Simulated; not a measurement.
# Br6C2H2, r2SCAN: a self-consistent calculation at fixed positions

Program: an electronic-structure code (development build), plane waves with its own PAW datasets. The cell is a crystal's, with a point defect. It was generated, and needn't be a real material.

## Input

Lengths are in Å, energies in eV and positions fractional. Keys for the starting density, mixing and convergence are left out.

```yaml
crystal:
  lattice:
    - [6.171784, -0.056612, 0.048139]
    - [-3.13492, 5.488818, -0.06975]
    - [0.054538, -0.059759, 7.179067]
  atoms:
    - { symbol: Br, position: [0.691358, 0.643634, 0.976155] }
    - { symbol: C, position: [0.066857, 0.713612, 0.503674] }
    - { symbol: Br, position: [0.377459, 0.051275, 0.998748] }
    - { symbol: Br, position: [0.286567, 0.371963, 0.516378] }
    - { symbol: Br, position: [0.915948, 0.28743, 0.988675] }
    - { symbol: Br, position: [0.647651, 0.95225, 0.496066] }
    - { symbol: C, position: [0.662895, 0.321148, 0.066171] }
    - { symbol: Br, position: [0.319495, 0.666954, 0.580404] }
    - { symbol: H, position: [0.690877, 0.362121, 0.238653] }
    - { symbol: H, position: [0.33182, 0.681956, 0.724638] }
kpoints:
  mp_grid: { grid: [4, 4, 3], shift: [0.0, 0.5, 0.0] }
magnetization:
  spin_polarized: false
scf:
  occupations: { method: cold, width: 0.0799 }
  lower_state_search: "off"
hamiltonian:
  pseudopotentials: { kind: paw }
  xc: r2scan
basis:
  ecutwfc: 500
```

## Result

- Free energy: -17269.0610 eV per cell, -1726.9061 eV per atom (its zero depends on the PAW datasets)
- Energy extrapolated to zero smearing: -17269.0610 eV per cell
- Valence electrons: 52
- k-points at the start of the run: 24
- Spin: not polarised

Electrons near each atom are the smooth valence density's integral over a sphere (radii in Å: Br 1.40, C 1.06, H 0.66). The spheres may overlap, only waves up to 11 Å⁻¹ are summed, and the values aren't ionic charges.

| Atom | Electrons |
|---|---|
| Br 1 | 6.09 |
| C 2 | 3.47 |
| Br 3 | 6.38 |
| Br 4 | 6.78 |
| Br 5 | 6.44 |
| Br 6 | 6.50 |
| C 7 | 4.16 |
| Br 8 | 8.30 |
| H 9 | 0.69 |
| H 10 | 1.21 |

Long-wave Fourier components of the smooth valence density, as its integral over the cell times exp(-iG·r), in electrons:

| h k l | d, Å | Re | Im |
|---|---|---|---|
| 0 0 1 | 7.178 | 0.24 | 3.22 |
| 0 1 0 | 5.459 | -3.67 | 0.23 |
| 1 -1 0 | 5.414 | -6.00 | 3.60 |
| 1 0 0 | 5.331 | -6.61 | -0.01 |
| 0 1 -1 | 4.380 | 4.56 | -8.18 |
| 1 -1 1 | 4.367 | -4.38 | -11.3 |
| 0 1 1 | 4.311 | -3.28 | -10.5 |
| 1 0 1 | 4.290 | 3.92 | 10.7 |
| 1 -1 -1 | 4.278 | 3.43 | -11.5 |
| 1 0 -1 | 4.269 | -3.97 | 11.3 |
| 0 0 2 | 3.589 | 23.1 | -4.51 |
| 1 -2 0 | 3.160 | -3.00 | -1.54 |
| 1 1 0 | 3.111 | -0.78 | 0.11 |
| 2 -1 0 | 3.085 | -0.68 | 0.64 |

This state isn't known to be the ground state.
